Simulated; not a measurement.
# Al8ErCu4, PBEsol: a self-consistent calculation at fixed positions

Program: an electronic-structure code (development build), plane waves with its own PAW datasets. The cell is a known structure type with other elements put in, at an estimated volume. It was generated, and needn't be a real material.

## Input

Lengths are in Å, energies in eV and positions fractional. Keys for the starting density, mixing and convergence are left out.

```yaml
crystal:
  lattice:
    - [0.0, 0.0, 5.063688]
    - [4.412728, -4.412728, 2.531844]
    - [4.412728, 4.412728, -2.531844]
  atoms:
    - { symbol: Al, position: [0.5, 0.785, 0.785] }
    - { symbol: Al, position: [0.285, 0.215, 0.785] }
    - { symbol: Al, position: [0.5, 0.215, 0.215] }
    - { symbol: Al, position: [0.715, 0.785, 0.215] }
    - { symbol: Al, position: [0.0, 0.344, 0.344] }
    - { symbol: Al, position: [0.344, 0.656, 0.344] }
    - { symbol: Al, position: [0.0, 0.656, 0.656] }
    - { symbol: Al, position: [0.656, 0.344, 0.656] }
    - { symbol: Er, position: [0.0, 0.0, 0.0] }
    - { symbol: Cu, position: [0.5, 0.0, 0.5] }
    - { symbol: Cu, position: [0.5, 0.5, 0.0] }
    - { symbol: Cu, position: [0.0, 0.0, 0.5] }
    - { symbol: Cu, position: [0.0, 0.5, 0.0] }
kpoints:
  mp_grid: { grid: [4, 3, 3], shift: [0.0, 0.5, 0.5] }
magnetization:
  spin_polarized: false
scf:
  occupations: { method: fermi_dirac, width: 0.0158 }
  lower_state_search: "off"
hamiltonian:
  pseudopotentials: { kind: paw }
  xc: pbesol
basis:
  ecutwfc: 420
```

## Result

- Free energy: -42527.8812 eV per cell, -3271.3755 eV per atom (its zero depends on the PAW datasets)
- Energy extrapolated to zero smearing: -42527.8664 eV per cell
- Valence electrons: 122
- k-points at the start of the run: 14
- Spin: not polarised

Electrons near each atom are the smooth valence density's integral over a sphere (radii in Å: Al 1.40, Er 1.40, Cu 1.40). The spheres may overlap, only waves up to 11 Å⁻¹ are summed, and the values aren't ionic charges.

| Atom | Electrons |
|---|---|
| Al 1 | 2.37 |
| Al 2 | 2.37 |
| Al 3 | 2.37 |
| Al 4 | 2.37 |
| Al 5 | 2.18 |
| Al 6 | 2.17 |
| Al 7 | 2.18 |
| Al 8 | 2.17 |
| Er 9 | 20.14 |
| Cu 10 | 18.84 |
| Cu 11 | 18.84 |
| Cu 12 | 18.84 |
| Cu 13 | 18.84 |

Long-wave Fourier components of the smooth valence density, as its integral over the cell times exp(-iG·r), in electrons:

| h k l | d, Å | Re | Im |
|---|---|---|---|
| 0 0 1 | 6.240 | 16.8 | 0.00 |
| 0 1 0 | 6.240 | 16.8 | 0.00 |
| 0 1 1 | 4.413 | -46.8 | 0.00 |
| 0 1 -1 | 4.413 | -46.7 | 0.00 |
| 1 0 0 | 4.392 | 15.5 | 0.00 |
| 1 0 -1 | 4.392 | 15.5 | 0.00 |
| 1 1 0 | 4.392 | 15.5 | 0.00 |
| 1 1 -1 | 4.392 | 15.5 | 0.00 |
| 0 0 2 | 3.120 | 71.1 | 0.00 |
| 0 2 0 | 3.120 | 71.1 | 0.00 |
| 1 0 1 | 3.113 | 14.6 | 0.00 |
| 1 0 -2 | 3.113 | 14.6 | 0.00 |
| 1 1 1 | 3.113 | 14.6 | 0.00 |
| 1 1 -2 | 3.113 | 14.6 | 0.00 |

This state isn't known to be the ground state.
